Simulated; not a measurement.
# Te10Hf2, r2SCAN: a self-consistent calculation at fixed positions

Program: an electronic-structure code (development build), plane waves with its own PAW datasets. The cell is strained, with displaced atoms. It was generated, and needn't be a real material.

## Input

Lengths are in Å, energies in eV and positions fractional. Keys for the starting density, mixing and convergence are left out.

```yaml
crystal:
  lattice:
    - [3.872677, -0.019923, 0.008016]
    - [1.972663, -7.251097, 0.029042]
    - [-0.027691, 0.047437, -13.745004]
  atoms:
    - { symbol: Te, position: [0.702047, 0.665293, 0.74546] }
    - { symbol: Te, position: [0.341929, 0.319114, 0.252796] }
    - { symbol: Te, position: [0.224227, 0.585915, 0.559584] }
    - { symbol: Te, position: [0.754681, 0.426645, 0.070967] }
    - { symbol: Te, position: [0.790415, 0.424618, 0.427756] }
    - { symbol: Te, position: [0.201223, 0.566055, 0.948386] }
    - { symbol: Hf, position: [0.293141, 0.37379, 0.758319] }
    - { symbol: Hf, position: [0.661732, 0.630141, 0.244724] }
    - { symbol: Te, position: [0.902292, 0.146521, 0.850557] }
    - { symbol: Te, position: [0.060374, 0.880312, 0.353831] }
    - { symbol: Te, position: [0.051348, 0.862779, 0.146853] }
    - { symbol: Te, position: [0.96766, 0.15782, 0.644916] }
kpoints:
  mp_grid: { grid: [5, 3, 2], shift: [0.0, 0.0, 0.5] }
magnetization:
  spin_polarized: false
scf:
  occupations: { method: cold, width: 0.174 }
  lower_state_search: "off"
hamiltonian:
  pseudopotentials: { kind: paw }
  xc: r2scan
basis:
  ecutwfc: 500
```

## Result

- Free energy: -101419.3857 eV per cell, -8451.6155 eV per atom (its zero depends on the PAW datasets)
- Energy extrapolated to zero smearing: -101419.3891 eV per cell
- Valence electrons: 212
- k-points at the start of the run: 15
- Spin: not polarised

Electrons near each atom are the smooth valence density's integral over a sphere (radii in Å: Te 1.40, Hf 1.40). The spheres may overlap, only waves up to 11 Å⁻¹ are summed, and the values aren't ionic charges.

| Atom | Electrons |
|---|---|
| Te 1 | 14.19 |
| Te 2 | 14.15 |
| Te 3 | 14.04 |
| Te 4 | 14.17 |
| Te 5 | 14.09 |
| Te 6 | 14.14 |
| Hf 7 | 24.01 |
| Hf 8 | 23.94 |
| Te 9 | 14.16 |
| Te 10 | 14.08 |
| Te 11 | 14.13 |
| Te 12 | 14.12 |

Long-wave Fourier components of the smooth valence density, as the integral over the cell of the density times exp(-iG·r), in electrons:

| h k l | d, Å | Re | Im |
|---|---|---|---|
| 0 0 1 | 13.745 | 1.35 | -2.80 |
| 0 1 0 | 7.241 | -60.9 | -2.69 |
| 0 0 2 | 6.872 | -51.8 | -0.53 |
| 0 1 -1 | 6.424 | -35.8 | 1.29 |
| 0 1 1 | 6.388 | 30.7 | -2.16 |
| 0 1 -2 | 5.002 | -3.65 | 1.21 |
| 0 1 2 | 4.968 | 7.36 | 4.23 |
| 0 0 3 | 4.582 | -2.32 | -2.92 |
| 0 1 -3 | 3.884 | 15.7 | -2.46 |
| 0 1 3 | 3.860 | -13.7 | 2.52 |
| 1 1 0 | 3.751 | 22.1 | -1.82 |
| 1 0 0 | 3.732 | 23.8 | 0.38 |
| 1 1 -1 | 3.623 | 17.8 | 13.9 |
| 0 2 0 | 3.620 | 3.16 | -0.10 |

This state isn't known to be the ground state.
